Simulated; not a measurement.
# Cd4As3Rb, LDA: a self-consistent calculation at fixed positions

Program: an electronic-structure code (development build), plane waves with its own PAW datasets. The cell is a known structure type with other elements put in, at an estimated volume. It was generated, and needn't be a real material.

## Input

Lengths are in Å, energies in eV and positions fractional. Keys for the starting density, mixing and convergence are left out.

```yaml
crystal:
  lattice:
    - [2.249792, 3.896748, 0.0]
    - [-2.249792, 3.896748, 0.0]
    - [0.0, -2.597832, 12.045449]
  atoms:
    - { symbol: Cd, position: [0.08918, 0.08918, 0.26754] }
    - { symbol: Cd, position: [0.91082, 0.91082, 0.73246] }
    - { symbol: Cd, position: [0.30141, 0.30141, 0.90423] }
    - { symbol: Cd, position: [0.69859, 0.69859, 0.09577] }
    - { symbol: As, position: [0.22775, 0.22775, 0.68325] }
    - { symbol: As, position: [0.77225, 0.77225, 0.31675] }
    - { symbol: As, position: [0.0, 0.0, 0.0] }
    - { symbol: Rb, position: [0.5, 0.5, 0.5] }
kpoints:
  mp_grid: { grid: [5, 5, 2], shift: [0.5, 0.5, 0.5] }
magnetization:
  spin_polarized: false
scf:
  occupations: { method: fermi_dirac, width: 0.0524 }
  lower_state_search: "off"
hamiltonian:
  pseudopotentials: { kind: paw }
  xc: lda
basis:
  ecutwfc: 420
```

## Result

- Free energy: -49964.9238 eV per cell, -6245.6155 eV per atom (its zero depends on the PAW datasets)
- Energy extrapolated to zero smearing: -49964.9234 eV per cell
- Valence electrons: 134
- k-points at the start of the run: 15
- Spin: not polarised

Electrons near each atom are the smooth valence density's integral over a sphere (radii in Å: Cd 1.40, As 1.40, Rb 1.40). The spheres may overlap, only waves up to 11 Å⁻¹ are summed, and the values aren't ionic charges.

| Atom | Electrons |
|---|---|
| Cd 1 | 18.78 |
| Cd 2 | 18.78 |
| Cd 3 | 18.71 |
| Cd 4 | 18.71 |
| As 5 | 14.08 |
| As 6 | 14.08 |
| As 7 | 13.98 |
| Rb 8 | 7.47 |

Long-wave Fourier components of the smooth valence density, as its integral over the cell times exp(-iG·r), in electrons:

| h k l | d, Å | Re | Im |
|---|---|---|---|
| 0 0 1 | 12.045 | 22.0 | 0.00 |
| 0 0 2 | 6.023 | -19.6 | 0.00 |
| 0 0 3 | 4.015 | 31.7 | 0.00 |
| 1 0 0 | 3.874 | 25.8 | 0.00 |
| 0 1 0 | 3.874 | 25.8 | 0.00 |
| 1 1 -1 | 3.874 | 25.8 | 0.00 |
| 0 1 -1 | 3.809 | -16.5 | 0.00 |
| 1 0 -1 | 3.809 | -16.5 | 0.00 |
| 1 1 0 | 3.809 | -16.5 | 0.00 |
| 1 0 1 | 3.578 | 24.9 | 0.00 |
| 0 1 1 | 3.578 | 24.9 | 0.00 |
| 1 1 -2 | 3.578 | 24.9 | 0.00 |
| 0 1 -2 | 3.430 | -36.4 | 0.00 |
| 1 0 -2 | 3.430 | -36.4 | 0.00 |

This state isn't known to be the ground state.
